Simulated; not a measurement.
# Pt3Sc, PBE0: a self-consistent calculation at fixed positions

Program: an electronic-structure code (development build), plane waves with its own PAW datasets. The cell is a known structure type with other elements put in, at an estimated volume. It was generated, and needn't be a real material.

## Input

Lengths are in Å, energies in eV and positions fractional. Keys for the starting density, mixing and convergence are left out.

```yaml
crystal:
  lattice:
    - [4.082369, 0.0, 0.0]
    - [0.0, 4.082369, 0.0]
    - [0.0, 0.0, 4.082369]
  atoms:
    - { symbol: Pt, position: [0.0, 0.5, 0.5] }
    - { symbol: Pt, position: [0.5, 0.0, 0.5] }
    - { symbol: Pt, position: [0.5, 0.5, 0.0] }
    - { symbol: Sc, position: [0.0, 0.0, 0.0] }
kpoints:
  mp_grid: { grid: [3, 3, 3], shift: [0, 0, 0] }
magnetization:
  spin_polarized: false
scf:
  occupations: { method: fermi_dirac, width: 0.0739 }
hamiltonian:
  pseudopotentials: { kind: paw }
  xc: pbe0
basis:
  ecutwfc: 420
```

## Result

The hybrid ran on the mesh above. Its free energy and density were then corrected to a 5×5×5 mesh, by adding the change that a PBE run showed between the two meshes.

- Free energy: -39707.7194 eV per cell, -9926.9298 eV per atom (its zero depends on the PAW datasets)
- Valence electrons: 65
- k-points at the start of the run: 4
- Spin: not polarised

Electrons near each atom are the smooth valence density's integral over a sphere (radii in Å: Pt 1.40, Sc 1.40). The spheres may overlap, only waves up to 11 Å⁻¹ are summed, and the values aren't ionic charges.

| Atom | Electrons |
|---|---|
| Pt 1 | 16.99 |
| Pt 2 | 16.99 |
| Pt 3 | 16.99 |
| Sc 4 | 9.52 |

Long-wave Fourier components of the smooth valence density, as its integral over the cell times exp(-iG·r), in electrons:

| h k l | d, Å | Re | Im |
|---|---|---|---|
| 0 0 1 | 4.082 | -5.81 | 0.00 |
| 0 1 0 | 4.082 | -5.81 | 0.00 |
| 1 0 0 | 4.082 | -5.81 | 0.00 |
| 0 1 1 | 2.887 | -4.48 | 0.00 |
| 0 1 -1 | 2.887 | -4.48 | 0.00 |
| 1 0 1 | 2.887 | -4.48 | 0.00 |
| 1 0 -1 | 2.887 | -4.48 | 0.00 |
| 1 1 0 | 2.887 | -4.48 | 0.00 |
| 1 -1 0 | 2.887 | -4.48 | 0.00 |
| 1 1 1 | 2.357 | 29.6 | 0.00 |
| 1 1 -1 | 2.357 | 29.6 | 0.00 |
| 1 -1 1 | 2.357 | 29.6 | 0.00 |
| 1 -1 -1 | 2.357 | 29.6 | 0.00 |
| 0 0 2 | 2.041 | 23.9 | 0.00 |

This state isn't known to be the ground state.
